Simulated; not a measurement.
# Sr2Se2O6, BLYP: a self-consistent calculation at fixed positions

Program: an electronic-structure code (development build), plane waves with its own PAW datasets. The cell is strained, with displaced atoms. It was generated, and needn't be a real material.

## Input

Lengths are in Å, energies in eV and positions fractional. Keys for the starting density, mixing and convergence are left out.

```yaml
crystal:
  lattice:
    - [6.490913, 0.022695, -0.006841]
    - [0.018912, 5.453341, -0.001897]
    - [-1.321972, -0.00608, 4.274901]
  atoms:
    - { symbol: Sr, position: [0.68577, 0.253002, 0.358965] }
    - { symbol: Sr, position: [0.289172, 0.748611, 0.62175] }
    - { symbol: Se, position: [0.158974, 0.246851, 0.101093] }
    - { symbol: Se, position: [0.845758, 0.737045, 0.91523] }
    - { symbol: O, position: [0.106701, 0.236241, 0.687484] }
    - { symbol: O, position: [0.898566, 0.753827, 0.328418] }
    - { symbol: O, position: [0.325104, 0.467413, 0.181815] }
    - { symbol: O, position: [0.668595, 0.995845, 0.844471] }
    - { symbol: O, position: [0.672254, 0.508007, 0.8273] }
    - { symbol: O, position: [0.322809, 0.031743, 0.177962] }
kpoints:
  mp_grid: { grid: [3, 4, 4], shift: [0.0, 0.0, 0.5] }
magnetization:
  spin_polarized: false
scf:
  occupations: { method: fermi_dirac }
  lower_state_search: "off"
hamiltonian:
  pseudopotentials: { kind: paw }
  xc: blyp
basis:
  ecutwfc: 420
```

## Result

- Free energy: -21492.2679 eV per cell, -2149.2268 eV per atom (its zero depends on the PAW datasets)
- Energy extrapolated to zero smearing: -21492.2679 eV per cell
- Valence electrons: 88
- k-points at the start of the run: 24
- Spin: not polarised

Electrons near each atom are the smooth valence density's integral over a sphere (radii in Å: Sr 1.40, Se 1.40, O 0.95). The spheres may overlap, only waves up to 11 Å⁻¹ are summed, and the values aren't ionic charges.

| Atom | Electrons |
|---|---|
| Sr 1 | 8.05 |
| Sr 2 | 8.02 |
| Se 3 | 17.77 |
| Se 4 | 16.54 |
| O 5 | 5.70 |
| O 6 | 5.70 |
| O 7 | 5.95 |
| O 8 | 5.70 |
| O 9 | 5.83 |
| O 10 | 6.01 |

Long-wave Fourier components of the smooth valence density, as the integral over the cell of the density times exp(-iG·r), in electrons:

| h k l | d, Å | Re | Im |
|---|---|---|---|
| 1 0 0 | 6.199 | 9.18 | -0.95 |
| 0 1 0 | 5.453 | -0.37 | -1.92 |
| 0 0 1 | 4.274 | 17.7 | -1.88 |
| 1 0 -1 | 4.138 | 19.3 | 1.19 |
| 1 1 0 | 4.108 | -17.3 | 0.69 |
| 1 -1 0 | 4.081 | 17.3 | -3.39 |
| 0 1 -1 | 3.365 | 13.4 | -0.46 |
| 0 1 1 | 3.363 | -13.8 | -1.41 |
| 1 1 -1 | 3.304 | -25.5 | -1.92 |
| 1 -1 -1 | 3.289 | 22.2 | 1.40 |
| 1 0 1 | 3.114 | -7.76 | 1.70 |
| 2 0 0 | 3.099 | -23.8 | -1.38 |
| 2 0 -1 | 2.961 | -13.4 | -0.68 |
| 0 2 0 | 2.727 | -20.3 | -2.63 |

This state isn't known to be the ground state.
